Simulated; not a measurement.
# Si4Ir4Y4, PBE: a self-consistent calculation at fixed positions

Program: an electronic-structure code (development build), plane waves with its own PAW datasets. The cell is disordered. It was generated, and needn't be a real material.

## Input

Lengths are in Å, energies in eV and positions fractional. Keys for the starting density, mixing and convergence are left out.

```yaml
crystal:
  lattice:
    - [6.038031, -0.754543, -0.142829]
    - [0.088363, 5.475333, -0.044893]
    - [-0.530422, 0.003237, 7.158549]
  atoms:
    - { symbol: Si, position: [0.119588, 0.825285, 0.181383] }
    - { symbol: Si, position: [0.871965, 0.269673, 0.533484] }
    - { symbol: Si, position: [0.6857, 0.528646, 0.319494] }
    - { symbol: Si, position: [0.778277, 0.694161, 0.967149] }
    - { symbol: Ir, position: [0.696867, 0.894193, 0.670695] }
    - { symbol: Ir, position: [0.035257, 0.053778, 0.905726] }
    - { symbol: Ir, position: [0.546474, 0.430534, 0.635268] }
    - { symbol: Ir, position: [0.676178, 0.252321, 0.956501] }
    - { symbol: "Y", position: [0.16994, 0.89734, 0.554699] }
    - { symbol: "Y", position: [0.21186, 0.385169, 0.319482] }
    - { symbol: "Y", position: [0.554965, 0.987917, 0.283818] }
    - { symbol: "Y", position: [0.243259, 0.551816, 0.90004] }
kpoints:
  mp_grid: { grid: [3, 4, 3], shift: [0.0, 0.0, 0.5] }
magnetization:
  spin_polarized: false
scf:
  occupations: { method: methfessel_paxton, width: 0.1682 }
  lower_state_search: "off"
hamiltonian:
  pseudopotentials: { kind: paw }
  xc: pbe
basis:
  ecutwfc: 420
```

## Result

- Free energy: -65681.4303 eV per cell, -5473.4525 eV per atom (its zero depends on the PAW datasets)
- Energy extrapolated to zero smearing: -65681.4299 eV per cell
- Valence electrons: 128
- k-points at the start of the run: 19
- Spin: not polarised

Electrons near each atom are the smooth valence density's integral over a sphere (radii in Å: Si 1.40, Ir 1.40, Y 1.40). The spheres may overlap, only waves up to 11 Å⁻¹ are summed, and the values aren't ionic charges.

| Atom | Electrons |
|---|---|
| Si 1 | 3.72 |
| Si 2 | 3.67 |
| Si 3 | 3.39 |
| Si 4 | 3.62 |
| Ir 5 | 16.09 |
| Ir 6 | 16.14 |
| Ir 7 | 16.06 |
| Ir 8 | 15.92 |
| Y 9 | 9.03 |
| Y 10 | 9.11 |
| Y 11 | 9.12 |
| Y 12 | 8.97 |

Long-wave Fourier components of the smooth valence density, as its integral over the cell times exp(-iG·r), in electrons:

| h k l | d, Å | Re | Im |
|---|---|---|---|
| 0 0 1 | 7.143 | 2.81 | 24.2 |
| 1 0 0 | 6.022 | -9.22 | 11.6 |
| 0 1 0 | 5.443 | 9.82 | -10.7 |
| 1 0 -1 | 4.845 | 27.1 | 3.51 |
| 1 0 1 | 4.396 | -0.25 | 0.84 |
| 0 1 -1 | 4.371 | 4.91 | -15.4 |
| 0 1 1 | 4.289 | 1.86 | -8.33 |
| 1 -1 0 | 4.277 | 9.05 | 4.53 |
| 1 1 0 | 3.835 | 20.5 | 13.4 |
| 1 -1 -1 | 3.761 | -7.45 | -13.5 |
| 1 -1 1 | 3.584 | -6.46 | 16.1 |
| 0 0 2 | 3.572 | 4.40 | 4.99 |
| 1 1 -1 | 3.492 | 15.6 | -16.9 |
| 1 1 1 | 3.276 | 9.29 | 21.0 |

This state isn't known to be the ground state.
